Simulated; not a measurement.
# Ga3Mg3Bi3, PBE: a self-consistent calculation at fixed positions

Program: an electronic-structure code (development build), plane waves with its own PAW datasets. The cell is a known structure type with other elements put in, then strained and with its atoms displaced. It was generated, and needn't be a real material.

## Input

Lengths are in Å, energies in eV and positions fractional. Keys for the starting density, mixing and convergence are left out.

```yaml
crystal:
  lattice:
    - [3.704031, 6.3759, 0.006473]
    - [-3.714111, 6.38172, -0.020971]
    - [0.016582, -0.005057, 4.457272]
  atoms:
    - { symbol: Ga, position: [0.009497, 0.979101, 0.008346] }
    - { symbol: Ga, position: [0.337591, 0.340089, 0.500582] }
    - { symbol: Ga, position: [0.669791, 0.676362, 0.509646] }
    - { symbol: Mg, position: [0.745557, 0.258743, 0.489695] }
    - { symbol: Mg, position: [0.233391, 0.99753, 0.493834] }
    - { symbol: Mg, position: [0.002837, 0.745719, 0.463171] }
    - { symbol: Bi, position: [0.424088, 0.571851, 0.985014] }
    - { symbol: Bi, position: [0.560594, 0.008507, 0.967924] }
    - { symbol: Bi, position: [0.999243, 0.430695, 0.989332] }
kpoints:
  mp_grid: { grid: [3, 3, 4], shift: [0.5, 0.0, 0.5] }
magnetization:
  spin_polarized: false
scf:
  occupations: { method: fermi_dirac }
  lower_state_search: "off"
hamiltonian:
  pseudopotentials: { kind: paw }
  xc: pbe
basis:
  ecutwfc: 420
```

## Result

- Free energy: -54310.1105 eV per cell, -6034.4567 eV per atom (its zero depends on the PAW datasets)
- Energy extrapolated to zero smearing: -54310.0558 eV per cell
- Valence electrons: 114
- k-points at the start of the run: 18
- Spin: not polarised

Electrons near each atom are the smooth valence density's integral over a sphere (radii in Å: Ga 1.40, Mg 1.40, Bi 1.40). The spheres may overlap, only waves up to 11 Å⁻¹ are summed, and the values aren't ionic charges.

| Atom | Electrons |
|---|---|
| Ga 1 | 11.97 |
| Ga 2 | 11.94 |
| Ga 3 | 11.93 |
| Mg 4 | 8.86 |
| Mg 5 | 8.87 |
| Mg 6 | 8.94 |
| Bi 7 | 12.80 |
| Bi 8 | 12.78 |
| Bi 9 | 12.78 |

Long-wave Fourier components of the smooth valence density, as its integral over the cell times exp(-iG·r), in electrons:

| h k l | d, Å | Re | Im |
|---|---|---|---|
| 0 1 0 | 6.417 | -1.91 | 1.81 |
| 1 0 0 | 6.408 | -0.79 | -1.60 |
| 1 1 0 | 6.379 | -0.45 | 1.82 |
| 0 0 1 | 4.457 | -2.89 | 1.30 |
| 1 -1 0 | 3.709 | 10.7 | -2.58 |
| 1 2 0 | 3.692 | 11.6 | -0.26 |
| 2 1 0 | 3.687 | 12.2 | -3.87 |
| 0 1 -1 | 3.674 | 4.11 | 1.00 |
| 1 0 1 | 3.668 | 3.79 | -6.10 |
| 1 1 -1 | 3.658 | 2.58 | 3.20 |
| 1 0 -1 | 3.650 | 5.11 | 2.99 |
| 1 1 1 | 3.650 | 5.42 | -2.41 |
| 0 1 1 | 3.648 | 5.75 | -0.02 |
| 0 2 0 | 3.208 | 11.4 | 3.03 |

This state isn't known to be the ground state.
